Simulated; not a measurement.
# S8Nb4Cu4, r2SCAN: a self-consistent calculation at fixed positions

Program: an electronic-structure code (development build), plane waves with its own PAW datasets. The cell is a known structure type with other elements put in, at an estimated volume. It was generated, and needn't be a real material.

## Input

Lengths are in Å, energies in eV and positions fractional. Keys for the starting density, mixing and convergence are left out.

```yaml
crystal:
  lattice:
    - [12.693453, 0.0, 0.0]
    - [0.0, 3.762718, 0.0]
    - [0.0, 0.0, 5.93236]
  atoms:
    - { symbol: S, position: [0.2935, 0.25, 0.2308] }
    - { symbol: S, position: [0.2065, 0.75, 0.7308] }
    - { symbol: S, position: [0.7935, 0.25, 0.2692] }
    - { symbol: S, position: [0.7065, 0.75, 0.7692] }
    - { symbol: S, position: [0.4622, 0.25, 0.759] }
    - { symbol: S, position: [0.0378, 0.75, 0.259] }
    - { symbol: S, position: [0.9622, 0.25, 0.741] }
    - { symbol: S, position: [0.5378, 0.75, 0.241] }
    - { symbol: Nb, position: [0.13466, 0.25, 0.49264] }
    - { symbol: Nb, position: [0.36534, 0.75, 0.99264] }
    - { symbol: Nb, position: [0.63466, 0.25, 0.00736] }
    - { symbol: Nb, position: [0.86534, 0.75, 0.50736] }
    - { symbol: Cu, position: [0.4478, 0.25, 0.3885] }
    - { symbol: Cu, position: [0.0522, 0.75, 0.8885] }
    - { symbol: Cu, position: [0.9478, 0.25, 0.1115] }
    - { symbol: Cu, position: [0.5522, 0.75, 0.6115] }
kpoints:
  mp_grid: { grid: [2, 5, 3], shift: [0.0, 0.0, 0.0] }
magnetization:
  spin_polarized: false
scf:
  occupations: { method: fermi_dirac, width: 0.0116 }
  lower_state_search: "off"
hamiltonian:
  pseudopotentials: { kind: paw }
  xc: r2scan
basis:
  ecutwfc: 500
```

## Result

- Free energy: -52035.4225 eV per cell, -3252.2139 eV per atom (its zero depends on the PAW datasets)
- Energy extrapolated to zero smearing: -52035.4176 eV per cell
- Valence electrons: 176
- k-points at the start of the run: 12
- Spin: not polarised

Electrons near each atom are the smooth valence density's integral over a sphere (radii in Å: S 1.32, Nb 1.40, Cu 1.40). The spheres may overlap, only waves up to 11 Å⁻¹ are summed, and the values aren't ionic charges.

| Atom | Electrons |
|---|---|
| S 1 | 5.57 |
| S 2 | 5.57 |
| S 3 | 5.57 |
| S 4 | 5.57 |
| S 5 | 5.64 |
| S 6 | 5.64 |
| S 7 | 5.64 |
| S 8 | 5.64 |
| Nb 9 | 11.20 |
| Nb 10 | 11.20 |
| Nb 11 | 11.20 |
| Nb 12 | 11.20 |
| Cu 13 | 18.99 |
| Cu 14 | 18.99 |
| Cu 15 | 18.99 |
| Cu 16 | 18.99 |

Long-wave Fourier components of the smooth valence density, as its integral over the cell times exp(-iG·r), in electrons:

| h k l | d, Å | Re | Im |
|---|---|---|---|
| 2 0 0 | 6.347 | 51.4 | 0.00 |
| 1 0 1 | 5.374 | 21.3 | 0.00 |
| 1 0 -1 | 5.374 | 21.3 | 0.00 |
| 2 0 1 | 4.334 | 25.3 | 0.00 |
| 2 0 -1 | 4.334 | -25.3 | 0.00 |
| 3 0 1 | 3.445 | 51.8 | 0.00 |
| 3 0 -1 | 3.445 | 51.8 | 0.00 |
| 2 1 0 | 3.237 | 19.3 | 0.00 |
| 2 -1 0 | 3.237 | -19.3 | 0.00 |
| 0 1 1 | 3.178 | -39.6 | 0.00 |
| 0 1 -1 | 3.178 | 39.6 | 0.00 |
| 4 0 0 | 3.173 | -0.52 | 0.00 |
| 1 1 1 | 3.082 | 33.8 | 0.00 |
| 1 1 -1 | 3.082 | 33.8 | 0.00 |

This state isn't known to be the ground state.
